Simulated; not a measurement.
# Si9Li9Ga9, a composed functional: a self-consistent calculation at fixed positions

Program: an electronic-structure code (development build), plane waves with its own PAW datasets. The cell is a slab in vacuum. It was generated, and needn't be a real material.

## Input

Lengths are in Å, energies in eV and positions fractional. Keys for the starting density, mixing and convergence are left out.

```yaml
crystal:
  lattice:
    - [4.141181, 0.0, 0.0]
    - [2.420676, 3.758121, 0.0]
    - [0.0, 0.0, 37.804217]
  atoms:
    - { symbol: Si, position: [0.573595, 0.534055, 0.014623] }
    - { symbol: Si, position: [0.86355, 0.922264, 0.099019] }
    - { symbol: Si, position: [0.196548, 0.31986, 0.188803] }
    - { symbol: Si, position: [0.483875, 0.720342, 0.280342] }
    - { symbol: Si, position: [0.788485, 0.088097, 0.367061] }
    - { symbol: Si, position: [0.116752, 0.474509, 0.45438] }
    - { symbol: Si, position: [0.436235, 0.872033, 0.546071] }
    - { symbol: Si, position: [0.745862, 0.274217, 0.635003] }
    - { symbol: Si, position: [0.034252, 0.694416, 0.724906] }
    - { symbol: Li, position: [0.212731, 0.223543, 0.058721] }
    - { symbol: Li, position: [0.557101, 0.627326, 0.148823] }
    - { symbol: Li, position: [0.812549, 0.026596, 0.232095] }
    - { symbol: Li, position: [0.144023, 0.398506, 0.322446] }
    - { symbol: Li, position: [0.440254, 0.797995, 0.410047] }
    - { symbol: Li, position: [0.818567, 0.143963, 0.497534] }
    - { symbol: Li, position: [0.064541, 0.590593, 0.593277] }
    - { symbol: Li, position: [0.36727, 0.964296, 0.679312] }
    - { symbol: Li, position: [0.697413, 0.347265, 0.768567] }
    - { symbol: Ga, position: [0.530062, 0.587323, 0.07615] }
    - { symbol: Ga, position: [0.84026, 0.97027, 0.164392] }
    - { symbol: Ga, position: [0.171762, 0.34332, 0.257349] }
    - { symbol: Ga, position: [0.465468, 0.759136, 0.344789] }
    - { symbol: Ga, position: [0.763209, 0.155225, 0.433574] }
    - { symbol: Ga, position: [0.093961, 0.521356, 0.520702] }
    - { symbol: Ga, position: [0.380336, 0.943749, 0.614117] }
    - { symbol: Ga, position: [0.696699, 0.314711, 0.701686] }
    - { symbol: Ga, position: [0.061184, 0.701804, 0.791198] }
kpoints:
  mp_grid: { grid: [5, 5, 1], shift: [0.5, 0.5, 0.0] }
magnetization:
  spin_polarized: false
scf:
  occupations: { method: fermi_dirac }
  lower_state_search: "off"
hamiltonian:
  pseudopotentials: { kind: paw }
  xc:
    exchange: { pbe: { weight: 1.0, kappa: 1.001, mu: 0.2679 } }
    correlation: { pbe: { weight: 1.0, beta: 0.0613 } }
basis:
  ecutwfc: 420
```

## Result

- Free energy: -41945.2547 eV per cell, -1553.5280 eV per atom (its zero depends on the PAW datasets)
- Energy extrapolated to zero smearing: -41945.1739 eV per cell
- Valence electrons: 180
- k-points at the start of the run: 13
- Spin: not polarised

Electrons near each atom are the smooth valence density's integral over a sphere (radii in Å: Si 1.40, Li 1.40, Ga 1.40). The spheres may overlap, only waves up to 11 Å⁻¹ are summed, and the values aren't ionic charges.

| Atom | Electrons |
|---|---|
| Si 1 | 2.85 |
| Si 2 | 3.24 |
| Si 3 | 3.25 |
| Si 4 | 3.28 |
| Si 5 | 3.27 |
| Si 6 | 3.29 |
| Si 7 | 3.20 |
| Si 8 | 3.29 |
| Si 9 | 3.28 |
| Li 10 | 2.82 |
| Li 11 | 2.84 |
| Li 12 | 2.80 |
| Li 13 | 2.87 |
| Li 14 | 2.85 |
| Li 15 | 2.83 |
| Li 16 | 2.79 |
| Li 17 | 2.86 |
| Li 18 | 2.77 |
| Ga 19 | 12.31 |
| Ga 20 | 12.24 |
| Ga 21 | 12.17 |
| Ga 22 | 12.24 |
| Ga 23 | 12.24 |
| Ga 24 | 12.15 |
| Ga 25 | 12.24 |
| Ga 26 | 12.19 |
| Ga 27 | 11.78 |

Long-wave Fourier components of the smooth valence density, as its integral over the cell times exp(-iG·r), in electrons:

| h k l | d, Å | Re | Im |
|---|---|---|---|
| 0 0 1 | 37.804 | -35.7 | -20.7 |
| 0 0 2 | 18.902 | -17.3 | -27.7 |
| 0 0 3 | 12.601 | -0.12 | -23.7 |
| 0 0 4 | 9.451 | 3.20 | -9.24 |
| 0 0 5 | 7.561 | -1.15 | -1.99 |
| 0 0 6 | 6.301 | -4.38 | 4.05 |
| 0 0 7 | 5.401 | -11.4 | -1.80 |
| 0 0 8 | 4.726 | -10.5 | -5.89 |
| 0 0 9 | 4.200 | -12.8 | -6.20 |
| 0 0 10 | 3.780 | -1.42 | -1.90 |
| 1 1 0 | 3.765 | 11.6 | 4.12 |
| 0 1 0 | 3.758 | -6.40 | 5.10 |
| 1 1 1 | 3.747 | 4.08 | 8.97 |
| 1 1 -1 | 3.747 | 12.6 | -5.35 |

This state isn't known to be the ground state.
